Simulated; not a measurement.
# FeAlF5, LDA with spin-orbit coupling: a self-consistent calculation at fixed positions

Program: an electronic-structure code (development build), plane waves with its own PAW datasets. The cell is strained, with displaced atoms. It was generated, and needn't be a real material.

## Input

Lengths are in Å, energies in eV and positions fractional. Keys for the starting density, mixing and convergence are left out.

```yaml
crystal:
  lattice:
    - [-0.010268, 0.007266, 3.447393]
    - [3.586936, -2.991562, 1.70664]
    - [3.607248, 3.003592, -1.728083]
  atoms:
    - { symbol: Fe, position: [0.034755, 0.996526, 0.995219], spin: 4, spin_axis: [0.72116, 0.60048, -0.34548] }
    - { symbol: Al, position: [0.994, 0.509815, 0.496759] }
    - { symbol: F, position: [0.985162, 0.756322, 0.736625] }
    - { symbol: F, position: [0.008233, 0.24501, 0.26261] }
    - { symbol: F, position: [0.513584, 0.500819, 0.504977] }
    - { symbol: F, position: [0.713231, 0.794282, 0.218502] }
    - { symbol: F, position: [0.322648, 0.198603, 0.787952] }
kpoints:
  mp_grid: { grid: [6, 4, 4], shift: [0.5, 0.5, 0.0] }
magnetization:
  noncollinear: true
  spin_orbit: true
scf:
  occupations: { method: fermi_dirac }
hamiltonian:
  pseudopotentials: { kind: paw_fr }
  xc: lda
basis:
  ecutwfc: 420
```

## Result

- Free energy: -8907.0575 eV per cell, -1272.4368 eV per atom (its zero depends on the PAW datasets)
- Energy extrapolated to zero smearing: -8907.0054 eV per cell
- Valence electrons: 54
- k-points at the start of the run: 96
- Spin: spinor wavefunctions
- Total spin moment of the cell: about (4.0, 0.3, 0.1) μB

Electrons near each atom are the smooth valence density's integral over a sphere (radii in Å: Fe 1.40, Al 1.40, F 0.96). The spheres may overlap, only waves up to 11 Å⁻¹ are summed, and the values aren't ionic charges. The spin moments are the program's own, under a smooth weight round each atom that overlaps its neighbours', so an atom can show some of a neighbour's spin and they needn't add up to the total.

| Atom | Electrons | Spin moment (x, y, z), μB |
|---|---|---|
| Fe 1 | 15.98 | 3.42, 0.24, 0.04 |
| Al 2 | 5.88 | 0.04, 0.00, 0.00 |
| F 3 | 6.82 | 0.36, 0.03, 0.00 |
| F 4 | 6.79 | 0.30, 0.02, 0.00 |
| F 5 | 6.86 | 0.01, 0.00, 0.00 |
| F 6 | 6.80 | 0.22, 0.01, 0.00 |
| F 7 | 6.77 | 0.24, 0.02, 0.00 |

Long-wave Fourier components of the smooth valence density, as its integral over the cell times exp(-iG·r), in electrons:

| h k l | d, Å | Re | Im |
|---|---|---|---|
| 0 0 1 | 4.617 | 7.48 | 0.51 |
| 0 1 0 | 4.601 | 10.0 | 0.46 |
| 0 1 1 | 3.597 | 18.9 | 0.44 |
| 1 0 -1 | 3.116 | 5.15 | -2.14 |
| 1 1 0 | 3.102 | 4.87 | -1.76 |
| 0 1 -1 | 3.001 | 18.5 | -0.48 |
| 1 0 0 | 2.995 | 13.2 | -1.31 |
| 1 1 -1 | 2.984 | 14.9 | -1.93 |
| 0 0 2 | 2.308 | -3.14 | 0.59 |
| 1 -1 -1 | 2.305 | -8.18 | -2.09 |
| 1 0 -2 | 2.304 | -5.25 | -2.62 |
| 0 2 0 | 2.301 | -2.51 | 0.08 |
| 1 1 1 | 2.298 | -6.43 | -0.92 |
| 1 2 0 | 2.289 | -6.48 | -1.19 |

This state isn't known to be the ground state.
